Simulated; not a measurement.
# Pb2F2Cl2, PBE: a self-consistent calculation at fixed positions

Program: an electronic-structure code (development build), plane waves with its own PAW datasets. The cell matches entry 1011058 of the Crystallography Open Database, at 1.000 times its volume per atom.

## Input

Lengths are in Å, energies in eV and positions fractional. Keys for the starting density, mixing and convergence are left out.

```yaml
crystal:
  lattice:
    - [4.090187, 0.0, 0.0]
    - [0.0, 4.090187, 0.0]
    - [0.0, 0.0, 7.21033]
  atoms:
    - { symbol: Pb, position: [0.0, 0.5, 0.208] }
    - { symbol: Pb, position: [0.5, 0.0, 0.792] }
    - { symbol: F, position: [0.0, 0.5, 0.65] }
    - { symbol: F, position: [0.5, 0.0, 0.35] }
    - { symbol: Cl, position: [0.0, 0.0, 0.0] }
    - { symbol: Cl, position: [0.5, 0.5, 0.0] }
kpoints:
  mp_grid: { grid: [5, 5, 3], shift: [0.0, 0.0, 0.5] }
magnetization:
  spin_polarized: false
scf:
  occupations: { method: fermi_dirac }
  lower_state_search: "off"
hamiltonian:
  pseudopotentials: { kind: paw }
  xc: pbe
basis:
  ecutwfc: 420
```

## Result

- Free energy: -27588.1867 eV per cell, -4598.0311 eV per atom (its zero depends on the PAW datasets)
- Energy extrapolated to zero smearing: -27588.1867 eV per cell
- Valence electrons: 56
- k-points at the start of the run: 12
- Spin: not polarised

Electrons near each atom are the smooth valence density's integral over a sphere (radii in Å: Pb 1.40, F 0.96, Cl 1.28). The spheres may overlap, only waves up to 11 Å⁻¹ are summed, and the values aren't ionic charges.

| Atom | Electrons |
|---|---|
| Pb 1 | 11.99 |
| Pb 2 | 11.99 |
| F 3 | 6.60 |
| F 4 | 6.60 |
| Cl 5 | 6.53 |
| Cl 6 | 6.53 |

Long-wave Fourier components of the smooth valence density, as its integral over the cell times exp(-iG·r), in electrons:

| h k l | d, Å | Re | Im |
|---|---|---|---|
| 0 0 1 | 7.210 | 10.5 | 0.00 |
| 0 0 2 | 3.605 | -10.1 | 0.00 |
| 0 1 1 | 3.558 | 0.00 | 6.97 |
| 0 1 -1 | 3.558 | 0.00 | -6.97 |
| 1 0 1 | 3.558 | 0.00 | -6.97 |
| 1 0 -1 | 3.558 | 0.00 | 6.97 |
| 1 1 0 | 2.892 | -18.5 | 0.00 |
| 1 -1 0 | 2.892 | -18.5 | 0.00 |
| 0 1 2 | 2.704 | 0.00 | 16.6 |
| 0 1 -2 | 2.704 | 0.00 | -16.6 |
| 1 0 2 | 2.704 | 0.00 | -16.6 |
| 1 0 -2 | 2.704 | 0.00 | 16.6 |
| 1 1 1 | 2.684 | 8.59 | 0.00 |
| 1 1 -1 | 2.684 | 8.59 | 0.00 |

This state isn't known to be the ground state.
